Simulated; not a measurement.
# NiCl, PBE: a self-consistent calculation at fixed positions

Program: an electronic-structure code (development build), plane waves with its own PAW datasets. The cell is a known structure type with other elements put in, at an estimated volume. It was generated, and needn't be a real material.

## Input

Lengths are in Å, energies in eV and positions fractional. Keys for the starting density, mixing and convergence are left out.

```yaml
crystal:
  lattice:
    - [0.0, 2.56788733, 2.56788733]
    - [2.56788733, 0.0, 2.56788733]
    - [2.56788733, 2.56788733, 0.0]
  atoms:
    - { symbol: Ni, position: [0.5, 0.5, 0.5], spin: 2, spin_axis: [1.0, 0.0, 0.0] }
    - { symbol: Cl, position: [0.0, 0.0, 0.0] }
kpoints:
  mp_grid: { grid: [6, 6, 6], shift: [0.0, 0.0, 0.0] }
magnetization:
  noncollinear: true
  spin_orbit: false
  spin_spiral: { q: [0.0, 0.0, 0.0] }
scf:
  occupations: { method: fermi_dirac }
hamiltonian:
  pseudopotentials: { kind: paw }
  xc: pbe
basis:
  ecutwfc: 420
```

## Result

- Free energy: -6919.0347 eV per cell, -3459.5173 eV per atom (its zero depends on the PAW datasets)
- Energy extrapolated to zero smearing: -6919.0052 eV per cell
- Valence electrons: 25
- k-points at the start of the run: 16
- Spin: spinor wavefunctions

Electrons near each atom are the smooth valence density's integral over a sphere (radii in Å: Ni 1.38, Cl 1.28). The spheres may overlap, only waves up to 11 Å⁻¹ are summed, and the values aren't ionic charges. The spin moments are the program's own, under a smooth weight round each atom that overlaps its neighbours', so an atom can show some of a neighbour's spin and they needn't add up to the total. Each is in the spiral's frame at its atom.

| Atom | Electrons | Spin moment (x, y, z), μB |
|---|---|---|
| Ni 1 | 17.14 | 0.89, 0.00, 0.00 |
| Cl 2 | 6.25 | 0.09, 0.00, 0.00 |

Long-wave Fourier components of the smooth valence density, as its integral over the cell times exp(-iG·r), in electrons:

| h k l | d, Å | Re | Im |
|---|---|---|---|
| 0 0 1 | 2.965 | -10.1 | 0.00 |
| 0 1 0 | 2.965 | -10.1 | 0.00 |
| 1 0 0 | 2.965 | -10.1 | 0.00 |
| 1 1 1 | 2.965 | -10.1 | 0.00 |
| 0 1 1 | 2.568 | 15.2 | 0.00 |
| 1 0 1 | 2.568 | 15.2 | 0.00 |
| 1 1 0 | 2.568 | 15.2 | 0.00 |
| 1 1 2 | 1.816 | 10.7 | 0.00 |
| 1 2 1 | 1.816 | 10.7 | 0.00 |
| 1 -1 0 | 1.816 | 10.7 | 0.00 |
| 2 1 1 | 1.816 | 10.7 | 0.00 |
| 0 1 -1 | 1.816 | 10.7 | 0.00 |
| 1 0 -1 | 1.816 | 10.7 | 0.00 |
| 2 2 1 | 1.548 | -7.93 | 0.00 |

This state isn't known to be the ground state.
